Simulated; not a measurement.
# Br6La4, r2SCAN: a self-consistent calculation at fixed positions

Program: an electronic-structure code (development build), plane waves with its own PAW datasets. The cell is a known structure type with other elements put in, then strained and with its atoms displaced. It was generated, and needn't be a real material.

## Input

Lengths are in Å, energies in eV and positions fractional. Keys for the starting density, mixing and convergence are left out.

```yaml
crystal:
  lattice:
    - [0.062581, 4.072005, 0.039818]
    - [8.356927, -1.907022, -0.067787]
    - [-2.93002, 1.895855, -9.241859]
  atoms:
    - { symbol: Br, position: [0.971062, 0.599091, 0.749578] }
    - { symbol: Br, position: [0.055031, 0.384129, 0.305099] }
    - { symbol: Br, position: [0.773241, 0.654324, 0.120502] }
    - { symbol: Br, position: [0.28211, 0.355789, 0.877282] }
    - { symbol: La, position: [0.421988, 0.809534, 0.963408] }
    - { symbol: La, position: [0.564331, 0.257812, 0.036703] }
    - { symbol: La, position: [0.073825, 0.971708, 0.708617] }
    - { symbol: La, position: [0.795885, 0.02494, 0.275596] }
    - { symbol: Br, position: [0.608506, 0.840287, 0.531473] }
    - { symbol: Br, position: [0.333206, 0.193214, 0.486223] }
kpoints:
  mp_grid: { grid: [5, 3, 2], shift: [0.0, 0.5, 0.5] }
magnetization:
  spin_polarized: false
scf:
  occupations: { method: fermi_dirac }
  lower_state_search: "off"
hamiltonian:
  pseudopotentials: { kind: paw }
  xc: r2scan
basis:
  ecutwfc: 500
```

## Result

- Free energy: -41831.1918 eV per cell, -4183.1192 eV per atom (its zero depends on the PAW datasets)
- Energy extrapolated to zero smearing: -41831.1320 eV per cell
- Valence electrons: 86
- k-points at the start of the run: 15
- Spin: not polarised

Electrons near each atom are the smooth valence density's integral over a sphere (radii in Å: Br 1.40, La 1.40). The spheres may overlap, only waves up to 11 Å⁻¹ are summed, and the values aren't ionic charges.

| Atom | Electrons |
|---|---|
| Br 1 | 6.14 |
| Br 2 | 6.13 |
| Br 3 | 6.19 |
| Br 4 | 6.29 |
| La 5 | 8.22 |
| La 6 | 8.27 |
| La 7 | 8.27 |
| La 8 | 8.22 |
| Br 9 | 6.30 |
| Br 10 | 6.19 |

Long-wave Fourier components of the smooth valence density, as its integral over the cell times exp(-iG·r), in electrons:

| h k l | d, Å | Re | Im |
|---|---|---|---|
| 0 0 1 | 9.277 | 9.23 | 0.92 |
| 0 1 0 | 8.003 | 9.76 | -1.35 |
| 0 1 -1 | 7.219 | -0.54 | 1.26 |
| 0 1 1 | 5.324 | -15.9 | 1.48 |
| 0 1 -2 | 4.662 | -6.96 | 1.77 |
| 0 0 2 | 4.639 | 1.00 | 0.84 |
| 0 2 -1 | 4.153 | -6.03 | 0.38 |
| 0 2 0 | 4.001 | -4.19 | 6.01 |
| 1 0 0 | 3.955 | -1.28 | 0.79 |
| 1 -1 1 | 3.880 | 3.83 | -2.08 |
| 1 0 1 | 3.807 | 3.66 | 3.07 |
| 1 -1 0 | 3.797 | 3.81 | 1.02 |
| 0 2 -2 | 3.610 | -15.3 | 4.31 |
| 0 1 2 | 3.576 | 6.39 | -3.61 |

This state isn't known to be the ground state.
